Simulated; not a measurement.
# V3Tl3Nd3, PBE: a self-consistent calculation at fixed positions

Program: an electronic-structure code (development build), plane waves with its own PAW datasets. The cell is a known structure type with other elements put in, at an estimated volume. It was generated, and needn't be a real material.

## Input

Lengths are in Å, energies in eV and positions fractional. Keys for the starting density, mixing and convergence are left out.

```yaml
crystal:
  lattice:
    - [3.87411506, 6.71016425, 0.0]
    - [-3.87411506, 6.71016425, 0.0]
    - [0.0, 0.0, 3.87113956]
  atoms:
    - { symbol: V, position: [0.0, 0.0, 0.5], spin: 2.0 }
    - { symbol: Tl, position: [0.245, 0.755, 0.0] }
    - { symbol: Tl, position: [0.755, 0.0, 0.0] }
    - { symbol: Tl, position: [0.0, 0.245, 0.0] }
    - { symbol: Nd, position: [0.585, 0.415, 0.5], spin: -3.0 }
    - { symbol: Nd, position: [0.415, 0.0, 0.5], spin: 3.0 }
    - { symbol: Nd, position: [0.0, 0.585, 0.5], spin: -3.0 }
    - { symbol: V, position: [0.3333, 0.3334, 0.0], spin: 2.0 }
    - { symbol: V, position: [0.6667, 0.6666, 0.0], spin: -2.0 }
kpoints:
  mp_grid: { grid: [3, 3, 5], shift: [0.0, 0.0, 0.0] }
magnetization:
  spin_polarized: true
scf:
  occupations: { method: fermi_dirac, width: 0.0601 }
hamiltonian:
  pseudopotentials: { kind: paw }
  xc: pbe
basis:
  ecutwfc: 420
```

## Result

- Free energy: -65059.6029 eV per cell, -7228.8448 eV per atom (its zero depends on the PAW datasets)
- Energy extrapolated to zero smearing: -65059.4982 eV per cell
- Valence electrons: 120
- k-points at the start of the run: 15
- Spin: collinear
- Total spin moment of the cell: about -0.9 μB

Electrons near each atom are the smooth valence density's integral over a sphere (radii in Å: V 1.40, Tl 1.40, Nd 1.40). The spheres may overlap, only waves up to 11 Å⁻¹ are summed, and the values aren't ionic charges. The spin moments are the program's own, from other spheres that don't overlap.

| Atom | Electrons | Spin moment, μB |
|---|---|---|
| V 1 | 12.23 | 2.19 |
| Tl 2 | 11.54 | 0.01 |
| Tl 3 | 11.54 | 0.01 |
| Tl 4 | 11.54 | 0.01 |
| Nd 5 | 11.68 | -3.26 |
| Nd 6 | 11.67 | 3.31 |
| Nd 7 | 11.67 | -3.26 |
| V 8 | 12.04 | 2.42 |
| V 9 | 12.04 | -2.46 |

Long-wave Fourier components of the smooth valence density, as its integral over the cell times exp(-iG·r), in electrons:

| h k l | d, Å | Re | Im |
|---|---|---|---|
| 1 1 0 | 6.710 | 3.50 | 0.01 |
| 0 1 0 | 6.710 | 3.48 | 0.00 |
| 1 0 0 | 6.710 | 3.49 | -0.01 |
| 1 2 0 | 3.874 | 10.5 | 0.59 |
| 2 1 0 | 3.874 | 10.5 | -0.62 |
| 1 -1 0 | 3.874 | 10.5 | 0.65 |
| 0 0 1 | 3.871 | 9.98 | 0.00 |
| 2 2 0 | 3.355 | 6.96 | 0.03 |
| 0 2 0 | 3.355 | 6.98 | 0.02 |
| 2 0 0 | 3.355 | 6.99 | -0.03 |
| 1 1 1 | 3.353 | -4.41 | 0.00 |
| 1 1 -1 | 3.353 | -4.41 | 0.00 |
| 0 1 1 | 3.353 | -4.41 | 0.00 |
| 0 1 -1 | 3.353 | -4.41 | 0.00 |

This state isn't known to be the ground state. An open f shell has many self-consistent states, and a run often ends in a higher one.
